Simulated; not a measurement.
# F4Si2, revPBE: a self-consistent calculation at fixed positions

Program: an electronic-structure code (development build), plane waves with its own PAW datasets. The cell is a known structure type with other elements put in, then strained and with its atoms displaced. It was generated, and needn't be a real material.

## Input

Lengths are in Å, energies in eV and positions fractional. Keys for the starting density, mixing and convergence are left out.

```yaml
crystal:
  lattice:
    - [-0.003664, 4.699449, 0.008065]
    - [4.685638, -0.003664, -0.00649]
    - [2.346207, 2.341407, -3.794352]
  atoms:
    - { symbol: F, position: [0.389841, 0.316135, 0.726737] }
    - { symbol: F, position: [0.675167, 0.178687, 0.223307] }
    - { symbol: F, position: [0.884297, 0.917188, 0.746445] }
    - { symbol: F, position: [0.04697, 0.619737, 0.221206] }
    - { symbol: Si, position: [0.961054, 0.996174, 0.017711] }
    - { symbol: Si, position: [0.775827, 0.243826, 0.522391] }
kpoints:
  mp_grid: { grid: [5, 5, 5], shift: [0.5, 0.5, 0.5] }
magnetization:
  spin_polarized: false
scf:
  occupations: { method: fermi_dirac }
  lower_state_search: "off"
hamiltonian:
  pseudopotentials: { kind: paw }
  xc: revpbe
basis:
  ecutwfc: 420
```

## Result

- Free energy: -4509.3341 eV per cell, -751.5557 eV per atom (its zero depends on the PAW datasets)
- Energy extrapolated to zero smearing: -4509.3149 eV per cell
- Valence electrons: 36
- k-points at the start of the run: 63
- Spin: not polarised

Electrons near each atom are the smooth valence density's integral over a sphere (radii in Å: F 0.96, Si 1.40). The spheres may overlap, only waves up to 11 Å⁻¹ are summed, and the values aren't ionic charges.

| Atom | Electrons |
|---|---|
| F 1 | 6.79 |
| F 2 | 6.79 |
| F 3 | 6.88 |
| F 4 | 6.89 |
| Si 5 | 5.00 |
| Si 6 | 5.71 |

Long-wave Fourier components of the smooth valence density, as its integral over the cell times exp(-iG·r), in electrons:

| h k l | d, Å | Re | Im |
|---|---|---|---|
| 1 0 0 | 4.002 | 4.94 | 6.02 |
| 0 1 1 | 3.992 | 3.04 | 6.45 |
| 1 0 1 | 3.990 | 5.63 | -3.42 |
| 0 1 0 | 3.982 | 2.85 | -5.72 |
| 0 0 1 | 3.795 | 1.05 | 0.18 |
| 1 -1 0 | 3.321 | -0.13 | -3.38 |
| 1 1 1 | 3.316 | -1.10 | 0.88 |
| 1 -1 -1 | 2.505 | -0.24 | -17.9 |
| 1 1 0 | 2.498 | 1.81 | 17.4 |
| 1 1 2 | 2.496 | 4.29 | -16.6 |
| 1 -1 1 | 2.494 | -2.40 | 17.6 |
| 2 0 1 | 2.350 | -14.6 | -1.69 |
| 0 2 1 | 2.343 | -14.7 | -0.43 |
| 1 0 -1 | 2.231 | -1.32 | 2.92 |

This state isn't known to be the ground state.
